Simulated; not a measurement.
# Fe2Cl2O2B3NdCr, r2SCAN: a self-consistent calculation at fixed positions

Program: an electronic-structure code (development build), plane waves with its own PAW datasets. The cell is a stack of two films. It was generated, and needn't be a real material.

## Input

Lengths are in Å, energies in eV and positions fractional. Keys for the starting density, mixing and convergence are left out.

```yaml
crystal:
  lattice:
    - [3.778263, -0.104105, 0.041182]
    - [0.097547, -3.653833, 0.008287]
    - [0.12832, -0.027558, 11.432622]
  atoms:
    - { symbol: Fe, position: [0.625674, 0.302608, 0.378738] }
    - { symbol: Fe, position: [0.126158, 0.806235, 0.237588] }
    - { symbol: Cl, position: [0.628976, 0.79084, 0.514916] }
    - { symbol: Cl, position: [0.138518, 0.265266, 0.104703] }
    - { symbol: O, position: [0.621133, 0.774215, 0.276094] }
    - { symbol: O, position: [0.146265, 0.302249, 0.341816] }
    - { symbol: B, position: [0.601795, 0.998227, 0.747703] }
    - { symbol: B, position: [0.111849, 0.999377, 0.909915] }
    - { symbol: B, position: [0.098512, 0.49188, 0.741714] }
    - { symbol: Nd, position: [0.61086, 0.495802, 0.907286] }
    - { symbol: Cr, position: [0.069313, 0.015744, 0.741893] }
kpoints:
  mp_grid: { grid: [5, 5, 2], shift: [0.5, 0.5, 0.5] }
magnetization:
  spin_polarized: false
scf:
  occupations: { method: fermi_dirac, width: 0.0151 }
  lower_state_search: standard
hamiltonian:
  pseudopotentials: { kind: paw }
  xc: r2scan
basis:
  ecutwfc: 500
```

## Result

- Free energy: -23464.3535 eV per cell, -2133.1230 eV per atom (its zero depends on the PAW datasets)
- Energy extrapolated to zero smearing: -23464.3441 eV per cell
- Valence electrons: 95
- k-points at the start of the run: 25
- Spin: not polarised

Electrons near each atom are the smooth valence density's integral over a sphere (radii in Å: Fe 1.40, Cl 1.28, O 0.95, B 1.15, Nd 1.40, Cr 1.40). The spheres may overlap, only waves up to 11 Å⁻¹ are summed, and the values aren't ionic charges.

| Atom | Electrons |
|---|---|
| Fe 1 | 15.85 |
| Fe 2 | 15.87 |
| Cl 3 | 6.19 |
| Cl 4 | 6.29 |
| O 5 | 5.66 |
| O 6 | 5.65 |
| B 7 | 3.04 |
| B 8 | 2.80 |
| B 9 | 3.13 |
| Nd 10 | 11.73 |
| Cr 11 | 14.93 |

Long-wave Fourier components of the smooth valence density, as its integral over the cell times exp(-iG·r), in electrons:

| h k l | d, Å | Re | Im |
|---|---|---|---|
| 0 0 1 | 11.431 | -3.15 | -12.4 |
| 0 0 2 | 5.715 | -25.7 | 23.1 |
| 0 0 3 | 3.810 | 6.37 | -0.74 |
| 1 0 0 | 3.773 | 3.98 | -1.05 |
| 0 1 0 | 3.650 | 4.27 | -1.26 |
| 1 0 1 | 3.607 | 3.77 | -4.35 |
| 1 0 -1 | 3.560 | 9.41 | -10.8 |
| 0 1 1 | 3.481 | -0.09 | 9.87 |
| 0 1 -1 | 3.473 | -5.46 | -2.66 |
| 1 0 2 | 3.181 | -32.1 | -0.30 |
| 1 0 -2 | 3.118 | -5.61 | 28.6 |
| 0 1 2 | 3.081 | -2.67 | -21.0 |
| 0 1 -2 | 3.071 | -27.1 | 0.69 |
| 0 0 4 | 2.858 | 6.71 | 3.32 |

This state isn't known to be the ground state.
